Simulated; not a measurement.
# BiAgCs2Cl6Zn, r2SCAN: a self-consistent calculation at fixed positions

Program: an electronic-structure code (development build), plane waves with its own PAW datasets. The cell is a crystal's, with a point defect. It was generated, and needn't be a real material.

## Input

Lengths are in Å, energies in eV and positions fractional. Keys for the starting density, mixing and convergence are left out.

```yaml
crystal:
  lattice:
    - [0.003172, 5.637403, 5.590948]
    - [5.54514, 0.00648, 5.58764]
    - [5.56549, 5.654444, -0.01387]
  atoms:
    - { symbol: Bi, position: [0.996855, 0.006239, 0.98196] }
    - { symbol: Ag, position: [0.482664, 0.475309, 0.519061] }
    - { symbol: Cs, position: [0.742694, 0.737526, 0.74794] }
    - { symbol: Cs, position: [0.228981, 0.253284, 0.254709] }
    - { symbol: Cl, position: [0.749975, 0.749284, 0.254415] }
    - { symbol: Cl, position: [0.262901, 0.25688, 0.748347] }
    - { symbol: Cl, position: [0.249776, 0.759714, 0.738361] }
    - { symbol: Cl, position: [0.715, 0.227392, 0.300287] }
    - { symbol: Cl, position: [0.737915, 0.249216, 0.760084] }
    - { symbol: Cl, position: [0.26291, 0.753887, 0.232043] }
    - { symbol: Zn, position: [0.498681, 0.825981, 0.500203] }
kpoints:
  mp_grid: { grid: [3, 3, 3], shift: [0.5, 0.5, 0.0] }
magnetization:
  spin_polarized: false
scf:
  occupations: { method: fermi_dirac }
  lower_state_search: "off"
hamiltonian:
  pseudopotentials: { kind: paw }
  xc: r2scan
total_charge: 2
basis:
  ecutwfc: 500
```

## Result

- Free energy: -41235.8187 eV per cell, -3748.7108 eV per atom (its zero depends on the PAW datasets)
- Energy extrapolated to zero smearing: -41235.8187 eV per cell
- Valence electrons: 104
- k-points at the start of the run: 14
- Spin: not polarised

Electrons near each atom are the smooth valence density's integral over a sphere (radii in Å: Bi 1.40, Ag 1.40, Cs 1.40, Cl 1.28, Zn 1.40). The spheres may overlap, only waves up to 11 Å⁻¹ are summed, and the values aren't ionic charges.

| Atom | Electrons |
|---|---|
| Bi 1 | 12.37 |
| Ag 2 | 17.86 |
| Cs 3 | 6.64 |
| Cs 4 | 6.63 |
| Cl 5 | 6.29 |
| Cl 6 | 6.16 |
| Cl 7 | 6.34 |
| Cl 8 | 6.13 |
| Cl 9 | 6.14 |
| Cl 10 | 6.12 |
| Zn 11 | 11.63 |

Long-wave Fourier components of the smooth valence density, as its integral over the cell times exp(-iG·r), in electrons:

| h k l | d, Å | Re | Im |
|---|---|---|---|
| 0 0 1 | 6.483 | -17.2 | 3.65 |
| 1 1 1 | 6.461 | 0.24 | 7.87 |
| 1 0 0 | 6.457 | -17.6 | -1.78 |
| 0 1 0 | 6.451 | 0.88 | 6.08 |
| 1 0 1 | 5.643 | 37.4 | -0.54 |
| 1 1 0 | 5.596 | 22.1 | -4.40 |
| 0 1 1 | 5.554 | 22.9 | -7.28 |
| 0 1 -1 | 3.977 | 18.8 | -3.67 |
| 2 1 1 | 3.970 | 19.2 | 0.41 |
| 1 1 2 | 3.966 | 19.8 | -5.36 |
| 1 -1 0 | 3.950 | 19.7 | 7.93 |
| 1 0 -1 | 3.948 | 33.5 | 1.33 |
| 1 2 1 | 3.936 | 18.1 | 13.9 |
| 1 0 2 | 3.402 | -17.1 | 4.14 |

This state isn't known to be the ground state.
